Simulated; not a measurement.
# Sn4Pd4La4, PBE with spin-orbit coupling: a self-consistent calculation at fixed positions

Program: an electronic-structure code (development build), plane waves with its own PAW datasets. The cell is a known structure type with other elements put in, at an estimated volume. It was generated, and needn't be a real material.

## Input

Lengths are in Å, energies in eV and positions fractional. Keys for the starting density, mixing and convergence are left out.

```yaml
crystal:
  lattice:
    - [7.419858, 0.0, 0.0]
    - [0.0, 4.696036, 0.0]
    - [0.0, 0.0, 8.047887]
  atoms:
    - { symbol: Sn, position: [0.301, 0.25, 0.41] }
    - { symbol: Sn, position: [0.199, 0.75, 0.91] }
    - { symbol: Sn, position: [0.801, 0.25, 0.09] }
    - { symbol: Sn, position: [0.699, 0.75, 0.59] }
    - { symbol: Pd, position: [0.199, 0.25, 0.09] }
    - { symbol: Pd, position: [0.301, 0.75, 0.59] }
    - { symbol: Pd, position: [0.699, 0.25, 0.41] }
    - { symbol: Pd, position: [0.801, 0.75, 0.91] }
    - { symbol: La, position: [0.0, 0.25, 0.7] }
    - { symbol: La, position: [0.5, 0.75, 0.2] }
    - { symbol: La, position: [0.5, 0.25, 0.8] }
    - { symbol: La, position: [0.0, 0.75, 0.3] }
kpoints:
  mp_grid: { grid: [3, 4, 3], shift: [0.5, 0.5, 0.0] }
magnetization:
  noncollinear: true
  spin_orbit: true
scf:
  occupations: { method: gaussian, width: 0.0515 }
hamiltonian:
  pseudopotentials: { kind: paw_fr }
  xc: pbe
basis:
  ecutwfc: 420
```

## Result

- Free energy: -77037.2567 eV per cell, -6419.7714 eV per atom (its zero depends on the PAW datasets)
- Energy extrapolated to zero smearing: -77037.2515 eV per cell
- Valence electrons: 172
- k-points at the start of the run: 8
- Spin: spinor wavefunctions, with every site's spin moment under 0.01 μB

Electrons near each atom are the smooth valence density's integral over a sphere (radii in Å: Sn 1.40, Pd 1.40, La 1.40). The spheres may overlap, only waves up to 11 Å⁻¹ are summed, and the values aren't ionic charges.

| Atom | Electrons |
|---|---|
| Sn 1 | 12.45 |
| Sn 2 | 12.45 |
| Sn 3 | 12.45 |
| Sn 4 | 12.45 |
| Pd 5 | 17.34 |
| Pd 6 | 17.34 |
| Pd 7 | 17.34 |
| Pd 8 | 17.34 |
| La 9 | 8.24 |
| La 10 | 8.24 |
| La 11 | 8.24 |
| La 12 | 8.24 |

Long-wave Fourier components of the smooth valence density, as its integral over the cell times exp(-iG·r), in electrons:

| h k l | d, Å | Re | Im |
|---|---|---|---|
| 1 0 1 | 5.455 | 19.4 | 0.00 |
| 1 0 -1 | 5.455 | 19.4 | 0.00 |
| 0 1 1 | 4.056 | -29.1 | 0.00 |
| 0 1 -1 | 4.056 | 29.1 | 0.00 |
| 0 0 2 | 4.024 | 21.7 | 0.00 |
| 2 0 0 | 3.710 | -52.2 | 0.00 |
| 1 1 1 | 3.559 | -12.1 | 0.00 |
| 1 1 -1 | 3.559 | -12.1 | 0.00 |
| 1 -1 1 | 3.559 | 12.1 | 0.00 |
| 1 -1 -1 | 3.559 | 12.1 | 0.00 |
| 1 0 2 | 3.537 | -13.0 | 0.00 |
| 1 0 -2 | 3.537 | 13.0 | 0.00 |
| 2 0 1 | 3.369 | -4.70 | 0.00 |
| 2 0 -1 | 3.369 | 4.70 | 0.00 |

This state isn't known to be the ground state.
